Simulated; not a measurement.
# Sm2B2, PBE with spin-orbit coupling: a self-consistent calculation at fixed positions

Program: an electronic-structure code (development build), plane waves with its own PAW datasets. The cell is a known structure type with other elements put in, at an estimated volume. It was generated, and needn't be a real material.

## Input

Lengths are in Å, energies in eV and positions fractional. Keys for the starting density, mixing and convergence are left out.

```yaml
crystal:
  lattice:
    - [2.69727074, 2.69727074, 5.39454148]
    - [5.39454148, 2.69727074, 2.69727074]
    - [2.69727074, 5.39454148, 2.69727074]
  atoms:
    - { symbol: Sm, position: [0.0, 0.0, 0.0], spin: 5, spin_axis: [0.40825, 0.8165, 0.40825] }
    - { symbol: Sm, position: [0.5, 0.5, 0.5], spin: 5, spin_axis: [0.40825, 0.8165, 0.40825] }
    - { symbol: B, position: [0.25, 0.25, 0.25] }
    - { symbol: B, position: [0.75, 0.75, 0.75] }
kpoints:
  mp_grid: { grid: [6, 6, 6], shift: [0.0, 0.0, 0.0] }
magnetization:
  noncollinear: true
  spin_orbit: true
scf:
  occupations: { method: gaussian, width: 0.0474 }
hamiltonian:
  pseudopotentials: { kind: paw_fr }
  xc: pbe
basis:
  ecutwfc: 420
```

## Result

- Free energy: -16815.3549 eV per cell, -4203.8387 eV per atom (its zero depends on the PAW datasets)
- Energy extrapolated to zero smearing: -16815.3434 eV per cell
- Valence electrons: 38
- k-points at the start of the run: 68
- Spin: spinor wavefunctions
- Total spin moment of the cell: about (-6.8, 9.7, -6.8) μB

Electrons near each atom are the smooth valence density's integral over a sphere (radii in Å: Sm 1.40, B 1.15). The spheres may overlap, only waves up to 11 Å⁻¹ are summed, and the values aren't ionic charges. The spin moments are the program's own, under a smooth weight round each atom that overlaps its neighbours', so an atom can show some of a neighbour's spin and they needn't add up to the total.

| Atom | Electrons | Spin moment (x, y, z), μB |
|---|---|---|
| Sm 1 | 13.80 | -2.62, 3.74, -2.62 |
| Sm 2 | 13.80 | -2.62, 3.74, -2.62 |
| B 3 | 2.49 | -0.30, 0.43, -0.30 |
| B 4 | 2.49 | -0.30, 0.43, -0.30 |

Long-wave Fourier components of the smooth valence density, as its integral over the cell times exp(-iG·r), in electrons:

| h k l | d, Å | Re | Im |
|---|---|---|---|
| 1 0 1 | 3.115 | 15.1 | 0.00 |
| 2 2 2 | 3.115 | 15.1 | 0.00 |
| 0 1 1 | 3.115 | 15.1 | 0.00 |
| 1 1 0 | 3.115 | 15.1 | 0.00 |
| 1 1 2 | 2.697 | 17.8 | 0.00 |
| 1 2 1 | 2.697 | 17.8 | 0.00 |
| 2 1 1 | 2.697 | 17.8 | 0.00 |
| 0 1 -1 | 1.907 | 10.0 | 0.00 |
| 2 3 3 | 1.907 | 10.1 | 0.00 |
| 3 2 3 | 1.907 | 10.1 | 0.00 |
| 1 0 -1 | 1.907 | 10.0 | 0.00 |
| 1 -1 0 | 1.907 | 10.1 | 0.00 |
| 3 3 2 | 1.907 | 10.0 | 0.00 |
| 4 3 3 | 1.627 | 6.41 | 0.00 |

This state isn't known to be the ground state. An open f shell has many self-consistent states, and a run often ends in a higher one.
